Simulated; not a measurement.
# SmTe, PBE +U: a self-consistent calculation at fixed positions

Program: an electronic-structure code (development build), plane waves with its own PAW datasets. The cell is a known structure type with other elements put in, at an estimated volume. It was generated, and needn't be a real material.

## Input

Lengths are in Å, energies in eV and positions fractional. Keys for the starting density, mixing and convergence are left out.

```yaml
crystal:
  lattice:
    - [0.0, 3.2486687, 3.2486687]
    - [3.2486687, 0.0, 3.2486687]
    - [3.2486687, 3.2486687, 0.0]
  atoms:
    - { symbol: Sm, position: [0.0, 0.0, 0.0], spin: 5.0 }
    - { symbol: Te, position: [0.5, 0.5, 0.5] }
kpoints:
  mp_grid: { grid: [5, 5, 5], shift: [0.0, 0.0, 0.0] }
magnetization:
  spin_polarized: true
scf:
  occupations: { method: fermi_dirac, width: 0.0384 }
hamiltonian:
  pseudopotentials: { kind: paw }
  xc: pbe
  hubbard:
    sites: [{ species: Sm, l: f, u_eff: 5.65 }]
    projectors: all-electron-ortho-atomic
basis:
  ecutwfc: 420
```

## Result

- Free energy: -15227.4253 eV per cell, -7613.7127 eV per atom (its zero depends on the PAW datasets)
- Energy extrapolated to zero smearing: -15227.4251 eV per cell
- Valence electrons: 32
- k-points at the start of the run: 63 (the crystal's symmetry wasn't imposed)
- Spin: collinear
- Total spin moment of the cell: about 6.0 μB

Electrons near each atom are the smooth valence density's integral over a sphere (radii in Å: Sm 1.40, Te 1.40). The spheres may overlap, only waves up to 11 Å⁻¹ are summed, and the values aren't ionic charges. The spin moments are the program's own, from other spheres that don't overlap.

| Atom | Electrons | Spin moment, μB |
|---|---|---|
| Sm 1 | 13.79 | 5.90 |
| Te 2 | 14.27 | -0.06 |

Eigenvalues of the Hubbard occupation matrices (spin up; spin down):

- Sm 1 4f: 0.00 0.99 0.99 1.00 1.00 1.00 1.00; 0.00 0.00 0.00 0.00 0.00 0.00 0.00

Long-wave Fourier components of the smooth valence density, as its integral over the cell times exp(-iG·r), in electrons:

| h k l | d, Å | Re | Im |
|---|---|---|---|
| 1 1 1 | 3.751 | -0.66 | 0.00 |
| 0 1 0 | 3.751 | -0.66 | 0.00 |
| 1 0 0 | 3.751 | -0.66 | 0.00 |
| 0 0 1 | 3.751 | -0.66 | 0.00 |
| 0 1 1 | 3.249 | 19.6 | 0.00 |
| 1 0 1 | 3.249 | 19.6 | 0.00 |
| 1 1 0 | 3.249 | 19.6 | 0.00 |
| 1 1 2 | 2.297 | 13.7 | 0.00 |
| 1 -1 0 | 2.297 | 13.6 | 0.00 |
| 0 1 -1 | 2.297 | 13.6 | 0.00 |
| 1 0 -1 | 2.297 | 13.6 | 0.00 |
| 1 2 1 | 2.297 | 13.7 | 0.00 |
| 2 1 1 | 2.297 | 13.7 | 0.00 |
| 0 1 2 | 1.959 | -0.62 | 0.00 |

A later search on this cell and these settings reached a state 2.6 meV per atom lower, so the state above isn't the ground state. An open f shell has many self-consistent states, and a run often ends in a higher one.
